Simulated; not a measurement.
# Hg8O4Cl4, r2SCAN: a self-consistent calculation at fixed positions

Program: an electronic-structure code (development build), plane waves with its own PAW datasets. The cell matches entry 2310659 of the Crystallography Open Database, at 1.019 times its volume per atom.

## Input

Lengths are in Å, energies in eV and positions fractional. Keys for the starting density, mixing and convergence are left out.

```yaml
crystal:
  lattice:
    - [9.82697015, 2.9787846, 0.0]
    - [9.82697015, -2.9787846, 0.0]
    - [7.71815167, 0.0, -5.60756201]
  atoms:
    - { symbol: Hg, position: [0.5, 0.0, 0.0] }
    - { symbol: Hg, position: [0.0, 0.5, 0.5] }
    - { symbol: Hg, position: [0.594, 0.406, 0.75] }
    - { symbol: Hg, position: [0.406, 0.594, 0.25] }
    - { symbol: O, position: [0.738, 0.426, 0.8] }
    - { symbol: O, position: [0.574, 0.262, 0.7] }
    - { symbol: O, position: [0.262, 0.574, 0.2] }
    - { symbol: O, position: [0.426, 0.738, 0.3] }
    - { symbol: Cl, position: [0.47, 0.906, 0.77] }
    - { symbol: Cl, position: [0.094, 0.53, 0.73] }
    - { symbol: Cl, position: [0.53, 0.094, 0.23] }
    - { symbol: Cl, position: [0.906, 0.47, 0.27] }
    - { symbol: Hg, position: [0.244, 0.85, 0.8] }
    - { symbol: Hg, position: [0.15, 0.756, 0.7] }
    - { symbol: Hg, position: [0.756, 0.15, 0.2] }
    - { symbol: Hg, position: [0.85, 0.244, 0.3] }
kpoints:
  mp_grid: { grid: [4, 4, 3], shift: [0.5, 0.5, 0.5] }
magnetization:
  spin_polarized: false
scf:
  occupations: { method: fermi_dirac }
  lower_state_search: "off"
hamiltonian:
  pseudopotentials: { kind: paw }
  xc: r2scan
basis:
  ecutwfc: 500
```

## Result

- Free energy: -117226.4169 eV per cell, -7326.6511 eV per atom (its zero depends on the PAW datasets)
- Energy extrapolated to zero smearing: -117226.4167 eV per cell
- Valence electrons: 212
- k-points at the start of the run: 16
- Spin: not polarised

Electrons near each atom are the smooth valence density's integral over a sphere (radii in Å: Hg 1.40, O 0.95, Cl 1.28). The spheres may overlap, only waves up to 11 Å⁻¹ are summed, and the values aren't ionic charges.

| Atom | Electrons |
|---|---|
| Hg 1 | 18.67 |
| Hg 2 | 18.67 |
| Hg 3 | 18.79 |
| Hg 4 | 18.79 |
| O 5 | 5.63 |
| O 6 | 5.63 |
| O 7 | 5.63 |
| O 8 | 5.63 |
| Cl 9 | 6.19 |
| Cl 10 | 6.19 |
| Cl 11 | 6.19 |
| Cl 12 | 6.19 |
| Hg 13 | 18.50 |
| Hg 14 | 18.50 |
| Hg 15 | 18.50 |
| Hg 16 | 18.50 |

Long-wave Fourier components of the smooth valence density, as its integral over the cell times exp(-iG·r), in electrons:

| h k l | d, Å | Re | Im |
|---|---|---|---|
| 1 1 0 | 5.776 | 52.3 | 0.00 |
| 0 1 0 | 5.295 | -19.3 | 0.00 |
| 1 0 0 | 5.295 | -19.3 | 0.00 |
| 0 1 1 | 4.851 | 6.65 | 0.00 |
| 1 0 1 | 4.851 | -6.65 | 0.00 |
| 2 2 2 | 4.599 | 28.6 | 0.00 |
| 1 2 1 | 4.365 | -23.2 | 0.00 |
| 2 1 1 | 4.365 | 23.2 | 0.00 |
| 1 1 2 | 4.179 | -63.7 | 0.00 |
| 1 2 2 | 3.702 | 13.5 | 0.00 |
| 2 1 2 | 3.702 | 13.5 | 0.00 |
| 0 1 -1 | 3.289 | 54.8 | 0.00 |
| 1 0 -1 | 3.289 | -54.8 | 0.00 |
| 2 3 2 | 3.280 | 23.6 | 0.00 |

This state isn't known to be the ground state.
